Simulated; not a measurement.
# Fe4Ce2, PBE: a self-consistent calculation at fixed positions

Program: an electronic-structure code (development build), plane waves with its own PAW datasets. The cell is a known structure type with other elements put in, at an estimated volume. It was generated, and needn't be a real material.

## Input

Lengths are in Å, energies in eV and positions fractional. Keys for the starting density, mixing and convergence are left out.

```yaml
crystal:
  lattice:
    - [0.0, 3.70531688, 3.70531688]
    - [3.70531688, 0.0, 3.70531688]
    - [3.70531688, 3.70531688, 0.0]
  atoms:
    - { symbol: Fe, position: [0.625, 0.625, 0.625] }
    - { symbol: Fe, position: [0.125, 0.625, 0.625] }
    - { symbol: Fe, position: [0.625, 0.625, 0.125] }
    - { symbol: Fe, position: [0.625, 0.125, 0.625] }
    - { symbol: Ce, position: [0.0, 0.0, 0.0] }
    - { symbol: Ce, position: [0.25, 0.25, 0.25] }
kpoints:
  mp_grid: { grid: [4, 4, 4], shift: [0.0, 0.0, 0.0] }
magnetization:
  spin_polarized: true
scf:
  occupations: { method: fermi_dirac }
hamiltonian:
  pseudopotentials: { kind: paw }
  xc: pbe
basis:
  ecutwfc: 420
```

## Result

- Free energy: -31073.6055 eV per cell, -5178.9342 eV per atom (its zero depends on the PAW datasets)
- Energy extrapolated to zero smearing: -31073.4343 eV per cell
- Valence electrons: 88
- k-points at the start of the run: 8
- Spin: collinear
- Total spin moment of the cell: about 5.5 μB

Electrons near each atom are the smooth valence density's integral over a sphere (radii in Å: Fe 1.40, Ce 1.40). The spheres may overlap, only waves up to 11 Å⁻¹ are summed, and the values aren't ionic charges. The spin moments are the program's own, from other spheres that don't overlap.

| Atom | Electrons | Spin moment, μB |
|---|---|---|
| Fe 1 | 15.65 | 2.11 |
| Fe 2 | 15.65 | 2.11 |
| Fe 3 | 15.65 | 2.11 |
| Fe 4 | 15.65 | 2.11 |
| Ce 5 | 9.56 | -1.00 |
| Ce 6 | 9.56 | -1.00 |

Long-wave Fourier components of the smooth valence density, as its integral over the cell times exp(-iG·r), in electrons:

| h k l | d, Å | Re | Im |
|---|---|---|---|
| 0 0 1 | 4.279 | -11.7 | 11.7 |
| 0 1 0 | 4.279 | -11.7 | 11.7 |
| 1 0 0 | 4.279 | -11.7 | 11.7 |
| 1 1 1 | 4.279 | -11.7 | -11.7 |
| 0 1 -1 | 2.620 | 6.96 | 0.00 |
| 1 0 -1 | 2.620 | 6.96 | 0.00 |
| 1 1 2 | 2.620 | 6.96 | 0.00 |
| 1 2 1 | 2.620 | 6.96 | 0.00 |
| 1 -1 0 | 2.620 | 6.96 | 0.00 |
| 2 1 1 | 2.620 | 6.96 | 0.00 |
| 0 1 2 | 2.234 | 15.4 | 15.4 |
| 0 2 1 | 2.234 | 15.4 | 15.4 |
| 1 0 2 | 2.234 | 15.4 | 15.4 |
| 1 1 -1 | 2.234 | 15.4 | -15.4 |

This state isn't known to be the ground state. An open f shell has many self-consistent states, and a run often ends in a higher one.
